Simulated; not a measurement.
# F6Be3, a composed functional: a self-consistent calculation at fixed positions

Program: an electronic-structure code (development build), plane waves with its own PAW datasets. The cell is strained, with displaced atoms. It was generated, and needn't be a real material.

## Input

Lengths are in Å, energies in eV and positions fractional. Keys for the starting density, mixing and convergence are left out.

```yaml
crystal:
  lattice:
    - [2.395298, 4.152717, -0.005483]
    - [-2.395016, 4.152553, 0.002466]
    - [-0.008701, -0.001907, 5.258219]
  atoms:
    - { symbol: F, position: [0.437659, 0.873431, 0.242228] }
    - { symbol: F, position: [0.719916, 0.426804, 0.516448] }
    - { symbol: F, position: [0.854496, 0.707361, 0.879439] }
    - { symbol: F, position: [0.272124, 0.160449, 0.784875] }
    - { symbol: F, position: [0.183976, 0.560789, 0.455702] }
    - { symbol: F, position: [0.575328, 0.248941, 0.149971] }
    - { symbol: Be, position: [0.429314, 0.543592, 0.337626] }
    - { symbol: Be, position: [0.994531, 0.495067, 0.653339] }
    - { symbol: Be, position: [0.54011, 0.00733, 0.983782] }
kpoints:
  mp_grid: { grid: [4, 4, 4], shift: [0.5, 0.0, 0.0] }
magnetization:
  spin_polarized: false
scf:
  occupations: { method: fermi_dirac }
  lower_state_search: "off"
hamiltonian:
  pseudopotentials: { kind: paw }
  xc: { exchange: r2scan, correlation: pbe }
basis:
  ecutwfc: 500
```

## Result

- Free energy: -5151.1366 eV per cell, -572.3485 eV per atom (its zero depends on the PAW datasets)
- Energy extrapolated to zero smearing: -5151.1366 eV per cell
- Valence electrons: 48
- k-points at the start of the run: 32
- Spin: not polarised

Electrons near each atom are the smooth valence density's integral over a sphere (radii in Å: F 0.96, Be 1.31). The spheres may overlap, only waves up to 11 Å⁻¹ are summed, and the values aren't ionic charges.

| Atom | Electrons |
|---|---|
| F 1 | 6.82 |
| F 2 | 6.86 |
| F 3 | 6.88 |
| F 4 | 6.86 |
| F 5 | 6.98 |
| F 6 | 6.89 |
| Be 7 | 6.96 |
| Be 8 | 5.33 |
| Be 9 | 5.33 |

Long-wave Fourier components of the smooth valence density, as its integral over the cell times exp(-iG·r), in electrons:

| h k l | d, Å | Re | Im |
|---|---|---|---|
| 0 0 1 | 5.258 | -2.58 | -2.09 |
| 1 1 0 | 4.153 | -8.16 | 1.06 |
| 1 0 0 | 4.150 | -7.84 | -0.46 |
| 0 1 0 | 4.149 | -6.04 | -1.41 |
| 1 0 -1 | 3.263 | -2.67 | -7.97 |
| 0 1 1 | 3.261 | 12.5 | -0.98 |
| 1 1 -1 | 3.260 | -9.13 | 12.2 |
| 1 1 1 | 3.258 | -5.61 | -6.21 |
| 0 1 -1 | 3.253 | 9.72 | 1.29 |
| 1 0 1 | 3.252 | -2.41 | 14.3 |
| 0 0 2 | 2.629 | -1.62 | 3.65 |
| 2 1 0 | 2.397 | -1.96 | 9.54 |
| 1 2 0 | 2.397 | -4.44 | -10.9 |
| 1 -1 0 | 2.395 | -4.93 | -10.4 |

This state isn't known to be the ground state.
